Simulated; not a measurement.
# NiGeHo, a composed functional: a self-consistent calculation at fixed positions

Program: an electronic-structure code (development build), plane waves with its own PAW datasets. The cell is a known structure type with other elements put in, at an estimated volume. It was generated, and needn't be a real material.

## Input

Lengths are in Å, energies in eV and positions fractional. Keys for the starting density, mixing and convergence are left out.

```yaml
crystal:
  lattice:
    - [0.0, 2.986721, 2.986721]
    - [2.986721, 0.0, 2.986721]
    - [2.986721, 2.986721, 0.0]
  atoms:
    - { symbol: Ni, position: [0.25, 0.25, 0.25] }
    - { symbol: Ge, position: [0.0, 0.0, 0.0] }
    - { symbol: Ho, position: [0.5, 0.5, 0.5] }
kpoints:
  mp_grid: { grid: [3, 3, 3], shift: [0, 0, 0] }
magnetization:
  spin_polarized: false
scf:
  occupations: { method: fermi_dirac }
hamiltonian:
  pseudopotentials: { kind: paw }
  xc:
    exchange: pbe
    correlation: pbe
    exx: { coeff: 0.205, omega: 0.121 }
basis:
  ecutwfc: 420
```

## Result

The hybrid ran on the mesh above. Its free energy and density were then corrected to a 5×5×5 mesh, by adding the change that a PBE run showed between the two meshes.

- Free energy: -21449.9874 eV per cell, -7149.9958 eV per atom (its zero depends on the PAW datasets)
- Valence electrons: 53
- Spin: not polarised

Electrons near each atom are the smooth valence density's integral over a sphere (radii in Å: Ni 1.38, Ge 1.40, Ho 1.40). The spheres may overlap, only waves up to 11 Å⁻¹ are summed, and the values aren't ionic charges.

| Atom | Electrons |
|---|---|
| Ni 1 | 18.13 |
| Ge 2 | 13.20 |
| Ho 3 | 19.09 |

Long-wave Fourier components of the smooth valence density, as the integral over the cell of the density times exp(-iG·r), in electrons:

| h k l | d, Å | Re | Im |
|---|---|---|---|
| 0 0 1 | 3.449 | -4.26 | -14.6 |
| 0 1 0 | 3.449 | -4.26 | -14.6 |
| 1 0 0 | 3.449 | -4.26 | -14.6 |
| 1 1 1 | 3.449 | -4.26 | 14.6 |
| 0 1 1 | 2.987 | 9.41 | 0.00 |
| 1 0 1 | 2.987 | 9.41 | 0.00 |
| 1 1 0 | 2.987 | 9.40 | 0.00 |
| 0 1 -1 | 2.112 | 28.4 | 0.00 |
| 1 0 -1 | 2.112 | 28.4 | 0.00 |
| 1 1 2 | 2.112 | 28.4 | 0.00 |
| 1 2 1 | 2.112 | 28.4 | 0.00 |
| 1 -1 0 | 2.112 | 28.4 | 0.00 |
| 2 1 1 | 2.112 | 28.4 | 0.00 |
| 0 1 2 | 1.801 | -1.45 | 9.50 |

A later search on this cell and these settings reached a lower state, so the state above isn't the ground state. Spin polarisation was switched off, and a magnetic state may lie much lower.
